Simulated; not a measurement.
# ReKP2S7, a composed functional +U: a self-consistent calculation at fixed positions

Program: an electronic-structure code (development build), plane waves with its own PAW datasets. The cell is a known structure type with other elements put in, then strained and with its atoms displaced. It was generated, and needn't be a real material.

## Input

Lengths are in Å, energies in eV and positions fractional. Keys for the starting density, mixing and convergence are left out.

```yaml
crystal:
  lattice:
    - [4.32598, 4.850443, -0.020444]
    - [4.327262, -4.851582, 0.006925]
    - [0.899609, 0.017712, -6.346291]
  atoms:
    - { symbol: Re, position: [0.494456, 0.495346, 0.9718] }
    - { symbol: K, position: [0.067168, 0.88486, 0.546766] }
    - { symbol: P, position: [0.012716, 0.36658, 0.989501] }
    - { symbol: P, position: [0.693621, 0.976051, 0.058082] }
    - { symbol: S, position: [0.862729, 0.464612, 0.795122] }
    - { symbol: S, position: [0.511408, 0.19122, 0.194433] }
    - { symbol: S, position: [0.502392, 0.822702, 0.808631] }
    - { symbol: S, position: [0.188508, 0.511859, 0.164865] }
    - { symbol: S, position: [0.314762, 0.357513, 0.719612] }
    - { symbol: S, position: [0.566079, 0.679427, 0.338872] }
    - { symbol: S, position: [0.947203, 0.086379, 0.013088] }
kpoints:
  mp_grid: { grid: [3, 3, 3], shift: [0.5, 0.5, 0.0] }
magnetization:
  spin_polarized: false
scf:
  occupations: { method: fermi_dirac }
  lower_state_search: "off"
hamiltonian:
  pseudopotentials: { kind: paw }
  xc: { exchange: { rpbe: 0.27, b88: 0.73 }, correlation: pbesol }
  hubbard:
    projectors: all-electron-ortho-atomic
    sites: [{ species: Re, l: d, u_eff: 1.04 }]
basis:
  ecutwfc: 420
```

## Result

- Free energy: -20334.2416 eV per cell, -1848.5674 eV per atom (its zero depends on the PAW datasets)
- Energy extrapolated to zero smearing: -20334.1380 eV per cell
- Valence electrons: 76
- k-points at the start of the run: 14
- Spin: not polarised

Electrons near each atom are the smooth valence density's integral over a sphere (radii in Å: Re 1.40, K 1.40, P 1.39, S 1.32). The spheres may overlap, only waves up to 11 Å⁻¹ are summed, and the values aren't ionic charges.

| Atom | Electrons |
|---|---|
| Re 1 | 13.91 |
| K 2 | 7.79 |
| P 3 | 6.49 |
| P 4 | 5.56 |
| S 5 | 5.84 |
| S 6 | 5.47 |
| S 7 | 5.37 |
| S 8 | 5.77 |
| S 9 | 5.31 |
| S 10 | 5.09 |
| S 11 | 6.43 |

Eigenvalues of the Hubbard occupation matrices (for one spin):

- Re 1 5d: 0.46 0.49 0.53 0.67 0.80

Long-wave Fourier components of the smooth valence density, as its integral over the cell times exp(-iG·r), in electrons:

| h k l | d, Å | Re | Im |
|---|---|---|---|
| 0 1 0 | 6.425 | -13.0 | -0.47 |
| 1 0 0 | 6.418 | -10.4 | -1.56 |
| 0 0 1 | 6.345 | 21.7 | 4.05 |
| 1 -1 0 | 4.851 | 12.9 | 8.23 |
| 1 0 1 | 4.783 | -8.85 | 8.07 |
| 0 1 1 | 4.766 | -13.0 | -13.6 |
| 0 1 -1 | 4.299 | -11.2 | -6.62 |
| 1 1 0 | 4.283 | 9.31 | 2.32 |
| 1 0 -1 | 4.283 | -10.7 | 1.71 |
| 1 -1 1 | 3.864 | 5.43 | 14.3 |
| 1 -1 -1 | 3.843 | 0.74 | 10.0 |
| 1 1 1 | 3.809 | 9.52 | 1.24 |
| 1 1 -1 | 3.337 | -2.17 | -0.05 |
| 0 2 0 | 3.212 | 11.5 | 7.48 |

This state isn't known to be the ground state.
